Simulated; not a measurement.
# Br4Sb4S4, a composed functional: a self-consistent calculation at fixed positions

Program: an electronic-structure code (development build), plane waves with its own PAW datasets. The cell is a crystal's, with a point defect. It was generated, and needn't be a real material.

## Input

Lengths are in Å, energies in eV and positions fractional. Keys for the starting density, mixing and convergence are left out.

```yaml
crystal:
  lattice:
    - [8.204111, -0.011934, 0.055427]
    - [-0.014155, 9.784903, 0.079271]
    - [0.026663, 0.03215, 3.943264]
  atoms:
    - { symbol: Br, position: [0.518006, 0.829487, 0.262203] }
    - { symbol: Sb, position: [0.501609, 0.183237, 0.761824] }
    - { symbol: Br, position: [0.017799, 0.669869, 0.249056] }
    - { symbol: Br, position: [0.993421, 0.328325, 0.749741] }
    - { symbol: S, position: [0.834631, 0.038017, 0.255164] }
    - { symbol: S, position: [0.1518, 0.954663, 0.718476] }
    - { symbol: S, position: [0.32974, 0.456991, 0.256258] }
    - { symbol: S, position: [0.657558, 0.554669, 0.749562] }
    - { symbol: Sb, position: [0.118647, 0.138708, 0.266193] }
    - { symbol: Br, position: [0.876101, 0.866904, 0.760451] }
    - { symbol: Sb, position: [0.631524, 0.365568, 0.252878] }
    - { symbol: Sb, position: [0.37368, 0.627661, 0.753409] }
kpoints:
  mp_grid: { grid: [3, 2, 5], shift: [0.0, 0.5, 0.5] }
magnetization:
  spin_polarized: false
scf:
  occupations: { method: fermi_dirac, width: 0.0171 }
  lower_state_search: "off"
hamiltonian:
  pseudopotentials: { kind: paw }
  xc: { exchange: { slater: 0.85, pbe: 0.15 }, correlation: pbe }
basis:
  ecutwfc: 420
```

## Result

- Free energy: -39369.9094 eV per cell, -3280.8258 eV per atom (its zero depends on the PAW datasets)
- Energy extrapolated to zero smearing: -39369.9072 eV per cell
- Valence electrons: 112
- k-points at the start of the run: 15
- Spin: not polarised

Electrons near each atom are the smooth valence density's integral over a sphere (radii in Å: Br 1.40, Sb 1.40, S 1.32). The spheres may overlap, only waves up to 11 Å⁻¹ are summed, and the values aren't ionic charges.

| Atom | Electrons |
|---|---|
| Br 1 | 5.91 |
| Sb 2 | 12.91 |
| Br 3 | 5.88 |
| Br 4 | 5.95 |
| S 5 | 5.04 |
| S 6 | 5.10 |
| S 7 | 5.19 |
| S 8 | 5.20 |
| Sb 9 | 12.93 |
| Br 10 | 5.89 |
| Sb 11 | 12.99 |
| Sb 12 | 12.95 |

Long-wave Fourier components of the smooth valence density, as its integral over the cell times exp(-iG·r), in electrons:

| h k l | d, Å | Re | Im |
|---|---|---|---|
| 0 1 0 | 9.784 | -3.01 | -13.0 |
| 1 0 0 | 8.204 | -11.6 | -4.19 |
| 1 -1 0 | 6.296 | 13.3 | -4.31 |
| 1 1 0 | 6.277 | 21.3 | 0.66 |
| 0 2 0 | 4.892 | -5.87 | -11.7 |
| 1 -2 0 | 4.207 | 24.7 | -0.47 |
| 1 2 0 | 4.196 | -15.1 | 0.41 |
| 2 0 0 | 4.102 | 16.9 | -9.04 |
| 0 0 1 | 3.943 | -1.28 | -0.22 |
| 2 -1 0 | 3.787 | 24.6 | 1.58 |
| 2 1 0 | 3.779 | -16.7 | -10.8 |
| 0 1 1 | 3.678 | -10.6 | -1.83 |
| 0 1 -1 | 3.636 | 8.65 | 2.22 |
| 1 0 1 | 3.572 | 3.30 | -10.2 |

This state isn't known to be the ground state.
